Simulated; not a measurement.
# Bi2Si6, a composed functional: a self-consistent calculation at fixed positions

Program: an electronic-structure code (development build), plane waves with its own PAW datasets. The cell is a known structure type with other elements put in, at an estimated volume. It was generated, and needn't be a real material.

## Input

Lengths are in Å, energies in eV and positions fractional. Keys for the starting density, mixing and convergence are left out.

```yaml
crystal:
  lattice:
    - [2.987667, 5.174786, 0.0]
    - [-2.987667, 5.174786, 0.0]
    - [0.0, -3.449857, 5.490375]
  atoms:
    - { symbol: Bi, position: [0.1667, 0.1667, 0.5001] }
    - { symbol: Bi, position: [0.8333, 0.8333, 0.4999] }
    - { symbol: Si, position: [0.422, 0.0785, 0.2415] }
    - { symbol: Si, position: [0.741, 0.422, 0.2415] }
    - { symbol: Si, position: [0.0785, 0.741, 0.2415] }
    - { symbol: Si, position: [0.578, 0.9215, 0.7585] }
    - { symbol: Si, position: [0.259, 0.578, 0.7585] }
    - { symbol: Si, position: [0.9215, 0.259, 0.7585] }
kpoints:
  mp_grid: { grid: [2, 2, 2], shift: [0, 0, 0] }
magnetization:
  spin_polarized: false
scf:
  occupations: { method: gaussian, width: 0.028 }
hamiltonian:
  pseudopotentials: { kind: paw }
  xc:
    exchange: hjs_pbesol
    correlation: pbesol
    exx: { coeff: 0.198, omega: 0.254 }
basis:
  ecutwfc: 420
```

## Result

The hybrid ran on the mesh above. Its free energy and density were then corrected to a 4×4×4 mesh, by adding the change that a PBEsol run showed between the two meshes.

- Free energy: -28288.1439 eV per cell, -3536.0180 eV per atom (its zero depends on the PAW datasets)
- Valence electrons: 54
- k-points at the start of the run: 4
- Spin: not polarised

Electrons near each atom are the smooth valence density's integral over a sphere (radii in Å: Bi 1.40, Si 1.40). The spheres may overlap, only waves up to 11 Å⁻¹ are summed, and the values aren't ionic charges.

| Atom | Electrons |
|---|---|
| Bi 1 | 13.60 |
| Bi 2 | 13.60 |
| Si 3 | 3.21 |
| Si 4 | 3.21 |
| Si 5 | 3.21 |
| Si 6 | 3.21 |
| Si 7 | 3.21 |
| Si 8 | 3.21 |

Long-wave Fourier components of the smooth valence density, as its integral over the cell times exp(-iG·r), in electrons:

| h k l | d, Å | Re | Im |
|---|---|---|---|
| 0 0 1 | 5.490 | -23.1 | 0.00 |
| 0 1 0 | 4.937 | 11.1 | 0.00 |
| 1 0 0 | 4.937 | 11.1 | 0.00 |
| 1 1 -1 | 4.937 | 11.1 | 0.00 |
| 1 1 0 | 4.382 | -10.9 | 0.00 |
| 0 1 -1 | 4.382 | -10.9 | 0.00 |
| 1 0 -1 | 4.382 | -10.9 | 0.00 |
| 0 1 1 | 3.222 | -8.35 | 0.00 |
| 1 0 1 | 3.222 | -8.35 | 0.00 |
| 1 1 -2 | 3.222 | -8.35 | 0.00 |
| 1 2 -1 | 2.988 | 12.8 | 0.00 |
| 2 1 -1 | 2.988 | 12.8 | 0.00 |
| 1 -1 0 | 2.988 | 12.8 | 0.00 |
| 1 1 1 | 2.779 | 7.37 | 0.00 |

This state isn't known to be the ground state.
